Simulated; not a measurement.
# Bi2Se2, a composed functional: a self-consistent calculation at fixed positions

Program: an electronic-structure code (development build), plane waves with its own PAW datasets. The cell is strained, with displaced atoms. It was generated, and needn't be a real material.

## Input

Lengths are in Å, energies in eV and positions fractional. Keys for the starting density, mixing and convergence are left out.

```yaml
crystal:
  lattice:
    - [-2.810093, 0.062175, 2.813717]
    - [3.000484, 0.038467, 3.004108]
    - [-0.023708, 5.802775, 0.100643]
  atoms:
    - { symbol: Bi, position: [0.000387, 0.021053, 0.960613] }
    - { symbol: Bi, position: [0.506452, 0.417658, 0.569175] }
    - { symbol: Se, position: [0.051817, 0.023214, 0.477323] }
    - { symbol: Se, position: [0.514429, 0.473975, 0.008453] }
kpoints:
  mp_grid: { grid: [3, 3, 2], shift: [0, 0, 0] }
magnetization:
  spin_polarized: false
scf:
  occupations: { method: fermi_dirac, width: 0.0136 }
hamiltonian:
  pseudopotentials: { kind: paw }
  xc:
    exchange: hjs_pbesol
    correlation: pbesol
    exx: { coeff: 0.325, omega: 0.294 }
basis:
  ecutwfc: 420
```

## Result

The hybrid ran on the mesh above. Its free energy and density were then corrected to a 5×4×3 mesh, by adding the change that a PBEsol run showed between the two meshes.

- Free energy: -35480.1711 eV per cell, -8870.0428 eV per atom (its zero depends on the PAW datasets)
- Valence electrons: 62
- k-points at the start of the run: 10
- Spin: not polarised

Electrons near each atom are the smooth valence density's integral over a sphere (radii in Å: Bi 1.40, Se 1.40). The spheres may overlap, only waves up to 11 Å⁻¹ are summed, and the values aren't ionic charges.

| Atom | Electrons |
|---|---|
| Bi 1 | 12.84 |
| Bi 2 | 12.92 |
| Se 3 | 15.13 |
| Se 4 | 15.13 |

Long-wave Fourier components of the smooth valence density, as its integral over the cell times exp(-iG·r), in electrons:

| h k l | d, Å | Re | Im |
|---|---|---|---|
| 0 0 1 | 5.800 | 0.92 | 5.36 |
| 0 1 0 | 4.245 | 1.33 | -10.5 |
| 1 0 0 | 3.975 | -0.58 | -2.51 |
| 0 1 1 | 3.456 | -5.59 | 0.52 |
| 0 1 -1 | 3.396 | -9.23 | 4.71 |
| 1 0 1 | 3.327 | -6.62 | 1.88 |
| 1 0 -1 | 3.233 | -5.47 | 6.70 |
| 1 1 0 | 2.903 | 34.3 | -1.64 |
| 1 -1 0 | 2.901 | 34.7 | -7.60 |
| 0 0 2 | 2.900 | 32.4 | -0.30 |
| 1 1 1 | 2.633 | 0.45 | 4.00 |
| 1 -1 1 | 2.604 | 2.11 | 5.43 |
| 1 -1 -1 | 2.584 | 0.29 | 1.08 |
| 1 1 -1 | 2.560 | 3.71 | -0.78 |

This state isn't known to be the ground state.
